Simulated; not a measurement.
# Au2Yb2Ge2, r2SCAN: a self-consistent calculation at fixed positions

Program: an electronic-structure code (development build), plane waves with its own PAW datasets. The cell is a known structure type with other elements put in, at an estimated volume. It was generated, and needn't be a real material.

## Input

Lengths are in Å, energies in eV and positions fractional. Keys for the starting density, mixing and convergence are left out.

```yaml
crystal:
  lattice:
    - [2.154515, 3.731724, 0.0]
    - [-2.154515, 3.731724, 0.0]
    - [0.0, 0.0, 7.198419]
  atoms:
    - { symbol: Au, position: [0.3333, 0.3334, 0.7119] }
    - { symbol: Au, position: [0.6666, 0.6667, 0.2119] }
    - { symbol: Yb, position: [0.0, 0.0, 0.0] }
    - { symbol: Yb, position: [0.0, 0.0, 0.5] }
    - { symbol: Ge, position: [0.3333, 0.3334, 0.2752] }
    - { symbol: Ge, position: [0.6666, 0.6667, 0.7752] }
kpoints:
  mp_grid: { grid: [5, 5, 3], shift: [0.0, 0.0, 0.5] }
magnetization:
  spin_polarized: false
scf:
  occupations: { method: cold, width: 0.0624 }
  lower_state_search: standard
hamiltonian:
  pseudopotentials: { kind: paw }
  xc: r2scan
basis:
  ecutwfc: 500
```

## Result

- Free energy: -62548.9980 eV per cell, -10424.8330 eV per atom (its zero depends on the PAW datasets)
- Energy extrapolated to zero smearing: -62548.9995 eV per cell
- Valence electrons: 114
- k-points at the start of the run: 24
- Spin: not polarised

Electrons near each atom are the smooth valence density's integral over a sphere (radii in Å: Au 1.40, Yb 1.40, Ge 1.40). The spheres may overlap, only waves up to 11 Å⁻¹ are summed, and the values aren't ionic charges.

| Atom | Electrons |
|---|---|
| Au 1 | 18.18 |
| Au 2 | 18.18 |
| Yb 3 | 22.10 |
| Yb 4 | 22.10 |
| Ge 5 | 13.23 |
| Ge 6 | 13.23 |

Long-wave Fourier components of the smooth valence density, as the integral over the cell of the density times exp(-iG·r), in electrons:

| h k l | d, Å | Re | Im |
|---|---|---|---|
| 0 1 0 | 3.732 | 12.1 | 0.01 |
| 1 0 0 | 3.732 | 12.1 | -0.01 |
| 1 1 0 | 3.732 | 12.1 | 0.00 |
| 0 0 2 | 3.599 | -7.90 | -5.76 |
| 0 1 1 | 3.313 | 3.89 | 8.06 |
| 0 1 -1 | 3.313 | -3.88 | 8.07 |
| 1 0 1 | 3.313 | 3.88 | 8.07 |
| 1 0 -1 | 3.313 | -3.89 | 8.06 |
| 1 1 1 | 3.313 | -3.88 | -8.07 |
| 1 1 -1 | 3.313 | 3.88 | -8.07 |
| 0 1 2 | 2.591 | 47.2 | 1.85 |
| 0 1 -2 | 2.591 | 47.2 | -1.87 |
| 1 0 2 | 2.591 | 47.2 | 1.87 |
| 1 0 -2 | 2.591 | 47.2 | -1.85 |

This state isn't known to be the ground state.
